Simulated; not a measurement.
# CdTa3, ωPBEh: a self-consistent calculation at fixed positions

Program: an electronic-structure code (development build), plane waves with its own PAW datasets. The cell is a known structure type with other elements put in, then strained and with its atoms displaced. It was generated, and needn't be a real material.

## Input

Lengths are in Å, energies in eV and positions fractional. Keys for the starting density, mixing and convergence are left out.

```yaml
crystal:
  lattice:
    - [5.103581, 0.07554, 0.06182]
    - [0.07554, 5.225038, -0.024371]
    - [0.06182, -0.024371, 5.255513]
  atoms:
    - { symbol: Cd, position: [0.003295, 0.011634, 0.998528] }
    - { symbol: Ta, position: [0.521987, 0.002174, 0.510204] }
    - { symbol: Ta, position: [0.990135, 0.530159, 0.512848] }
    - { symbol: Ta, position: [0.521481, 0.494952, 0.985157] }
kpoints:
  mp_grid: { grid: [2, 2, 2], shift: [0, 0, 0] }
magnetization:
  spin_polarized: false
scf:
  occupations: { method: fermi_dirac }
hamiltonian:
  pseudopotentials: { kind: paw }
  xc: wpbeh
basis:
  ecutwfc: 420
```

## Result

The hybrid ran on the mesh above. Its free energy and density were then corrected to a 4×4×4 mesh, by adding the change that a PBE run showed between the two meshes.

- Free energy: -38013.3056 eV per cell, -9503.3264 eV per atom (its zero depends on the PAW datasets)
- Valence electrons: 59
- k-points at the start of the run: 8
- Spin: not polarised

Electrons near each atom are the smooth valence density's integral over a sphere (radii in Å: Cd 1.40, Ta 1.40). The spheres may overlap, only waves up to 11 Å⁻¹ are summed, and the values aren't ionic charges.

| Atom | Electrons |
|---|---|
| Cd 1 | 18.49 |
| Ta 2 | 10.44 |
| Ta 3 | 10.45 |
| Ta 4 | 10.44 |

Long-wave Fourier components of the smooth valence density, as its integral over the cell times exp(-iG·r), in electrons:

| h k l | d, Å | Re | Im |
|---|---|---|---|
| 0 0 1 | 5.254 | 7.25 | 2.60 |
| 0 1 0 | 5.223 | 7.39 | 0.19 |
| 1 0 0 | 5.101 | 7.45 | 3.02 |
| 0 1 -1 | 3.723 | 7.29 | -2.05 |
| 1 0 1 | 3.705 | 7.22 | -1.35 |
| 1 1 0 | 3.704 | 7.41 | -0.05 |
| 0 1 1 | 3.686 | 7.17 | -3.53 |
| 1 0 -1 | 3.617 | 7.66 | -0.39 |
| 1 -1 0 | 3.597 | 7.62 | -1.50 |
| 1 1 1 | 3.043 | 32.4 | -3.93 |
| 1 1 -1 | 3.013 | 32.2 | -3.47 |
| 1 -1 1 | 3.001 | 32.0 | 0.23 |
| 1 -1 -1 | 2.936 | 30.9 | 0.62 |
| 0 0 2 | 2.627 | 27.9 | -0.38 |

This state isn't known to be the ground state.
